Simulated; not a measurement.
# Ga4Cl8H4, a composed functional: a self-consistent calculation at fixed positions

Program: an electronic-structure code (development build), plane waves with its own PAW datasets. The cell is strained, with displaced atoms. It was generated, and needn't be a real material.

## Input

Lengths are in Å, energies in eV and positions fractional. Keys for the starting density, mixing and convergence are left out.

```yaml
crystal:
  lattice:
    - [6.349308, 0.121641, 0.048848]
    - [3.057651, -6.237243, -0.003059]
    - [0.543947, -0.0336, -9.826104]
  atoms:
    - { symbol: Ga, position: [0.355819, 0.712176, 0.447923] }
    - { symbol: Ga, position: [0.921243, 0.735361, 0.063695] }
    - { symbol: Ga, position: [0.682522, 0.235906, 0.596476] }
    - { symbol: Ga, position: [0.086398, 0.252334, 0.926358] }
    - { symbol: Cl, position: [0.969196, 0.790468, 0.410055] }
    - { symbol: Cl, position: [0.239114, 0.780364, 0.081895] }
    - { symbol: Cl, position: [0.034266, 0.211984, 0.567493] }
    - { symbol: Cl, position: [0.763384, 0.222951, 0.910719] }
    - { symbol: Cl, position: [0.437965, 0.629746, 0.642615] }
    - { symbol: Cl, position: [0.911784, 0.633544, 0.854085] }
    - { symbol: Cl, position: [0.581807, 0.351849, 0.37118] }
    - { symbol: Cl, position: [0.051359, 0.359767, 0.152715] }
    - { symbol: H, position: [0.404578, 0.896161, 0.371805] }
    - { symbol: H, position: [0.695999, 0.894687, 0.114551] }
    - { symbol: H, position: [0.605521, 0.111116, 0.626016] }
    - { symbol: H, position: [0.286806, 0.113812, 0.861941] }
kpoints:
  mp_grid: { grid: [3, 3, 2], shift: [0.5, 0.5, 0.5] }
magnetization:
  spin_polarized: false
scf:
  occupations: { method: fermi_dirac }
  lower_state_search: "off"
hamiltonian:
  pseudopotentials: { kind: paw }
  xc: { exchange: { pbe: 0.26, rpw86: 0.74 }, correlation: pbe }
basis:
  ecutwfc: 420
```

## Result

- Free energy: -24022.8551 eV per cell, -1501.4284 eV per atom (its zero depends on the PAW datasets)
- Energy extrapolated to zero smearing: -24022.8551 eV per cell
- Valence electrons: 112
- k-points at the start of the run: 9
- Spin: not polarised

Electrons near each atom are the smooth valence density's integral over a sphere (radii in Å: Ga 1.40, Cl 1.28, H 0.66). The spheres may overlap, only waves up to 11 Å⁻¹ are summed, and the values aren't ionic charges.

| Atom | Electrons |
|---|---|
| Ga 1 | 12.43 |
| Ga 2 | 12.35 |
| Ga 3 | 12.50 |
| Ga 4 | 12.37 |
| Cl 5 | 6.19 |
| Cl 6 | 6.22 |
| Cl 7 | 6.23 |
| Cl 8 | 6.25 |
| Cl 9 | 6.37 |
| Cl 10 | 6.25 |
| Cl 11 | 6.23 |
| Cl 12 | 6.19 |
| H 13 | 0.64 |
| H 14 | 0.70 |
| H 15 | 0.95 |
| H 16 | 0.77 |

Long-wave Fourier components of the smooth valence density, as its integral over the cell times exp(-iG·r), in electrons:

| h k l | d, Å | Re | Im |
|---|---|---|---|
| 0 0 1 | 9.830 | -0.59 | 3.36 |
| 0 1 0 | 6.295 | -10.4 | -0.95 |
| 1 0 0 | 5.750 | 18.5 | 2.69 |
| 1 1 0 | 5.577 | 18.0 | -1.01 |
| 0 1 1 | 5.322 | 18.5 | 1.17 |
| 0 1 -1 | 5.280 | -18.0 | -0.63 |
| 1 0 1 | 5.051 | 23.3 | -1.57 |
| 1 1 1 | 4.949 | -24.9 | 1.26 |
| 0 0 2 | 4.915 | 33.0 | -1.24 |
| 1 0 -1 | 4.880 | 39.2 | 1.46 |
| 1 1 -1 | 4.758 | -38.5 | -2.63 |
| 0 1 2 | 3.890 | 2.91 | 3.02 |
| 0 1 -2 | 3.858 | 1.41 | 5.89 |
| 1 0 2 | 3.811 | 15.1 | -1.76 |

This state isn't known to be the ground state.
